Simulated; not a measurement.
# Te2Pb4Se4, PBE0: a self-consistent calculation at fixed positions

Program: an electronic-structure code (development build), plane waves with its own PAW datasets. The cell is a known structure type with other elements put in, at an estimated volume. It was generated, and needn't be a real material.

## Input

Lengths are in Å, energies in eV and positions fractional. Keys for the starting density, mixing and convergence are left out.

```yaml
crystal:
  lattice:
    - [0.0, 7.743318, 0.0]
    - [7.743318, 0.0, 0.0]
    - [3.871659, 3.871659, -5.716042]
  atoms:
    - { symbol: Te, position: [0.021, 0.021, 0.958] }
    - { symbol: Te, position: [0.771, 0.271, 0.458] }
    - { symbol: Pb, position: [0.61, 0.41, 0.18] }
    - { symbol: Pb, position: [0.16, 0.46, 0.68] }
    - { symbol: Pb, position: [0.21, 0.41, 0.18] }
    - { symbol: Pb, position: [0.16, 0.86, 0.68] }
    - { symbol: Se, position: [0.95, 0.67, 0.66] }
    - { symbol: Se, position: [0.42, 0.64, 0.16] }
    - { symbol: Se, position: [0.39, 0.67, 0.66] }
    - { symbol: Se, position: [0.42, 0.2, 0.16] }
kpoints:
  mp_grid: { grid: [2, 2, 2], shift: [0, 0, 0] }
magnetization:
  spin_polarized: false
scf:
  occupations: { method: gaussian, width: 0.1863 }
hamiltonian:
  pseudopotentials: { kind: paw }
  xc: pbe0
basis:
  ecutwfc: 420
```

## Result

The hybrid ran on the mesh above. Its free energy and density were then corrected to a 3×3×3 mesh, by adding the change that a PBE run showed between the two meshes.

- Free energy: -83466.5729 eV per cell, -8346.6573 eV per atom (its zero depends on the PAW datasets)
- Valence electrons: 152
- k-points at the start of the run: 4
- Spin: not polarised

Electrons near each atom are the smooth valence density's integral over a sphere (radii in Å: Te 1.40, Pb 1.40, Se 1.40). The spheres may overlap, only waves up to 11 Å⁻¹ are summed, and the values aren't ionic charges.

| Atom | Electrons |
|---|---|
| Te 1 | 14.07 |
| Te 2 | 14.07 |
| Pb 3 | 12.43 |
| Pb 4 | 12.43 |
| Pb 5 | 12.43 |
| Pb 6 | 12.43 |
| Se 7 | 15.43 |
| Se 8 | 15.43 |
| Se 9 | 15.43 |
| Se 10 | 15.43 |

Long-wave Fourier components of the smooth valence density, as its integral over the cell times exp(-iG·r), in electrons:

| h k l | d, Å | Re | Im |
|---|---|---|---|
| 0 1 0 | 6.411 | -30.5 | 0.59 |
| 0 1 1 | 6.411 | -30.5 | -0.59 |
| 1 0 0 | 6.411 | -0.59 | -30.5 |
| 1 0 1 | 6.411 | -0.59 | 30.5 |
| 1 1 0 | 3.954 | 32.3 | 12.5 |
| 1 1 2 | 3.954 | 32.3 | -12.5 |
| 1 -1 1 | 3.954 | 32.3 | -12.5 |
| 1 -1 -1 | 3.954 | 32.3 | 12.5 |
| 0 2 1 | 3.872 | 28.2 | 0.00 |
| 2 0 1 | 3.872 | 28.2 | 0.00 |
| 0 1 2 | 3.419 | 44.2 | 16.6 |
| 0 1 -1 | 3.419 | 44.2 | -16.6 |
| 1 0 2 | 3.419 | -16.6 | 44.2 |
| 1 0 -1 | 3.419 | -16.6 | -44.2 |

This state isn't known to be the ground state.
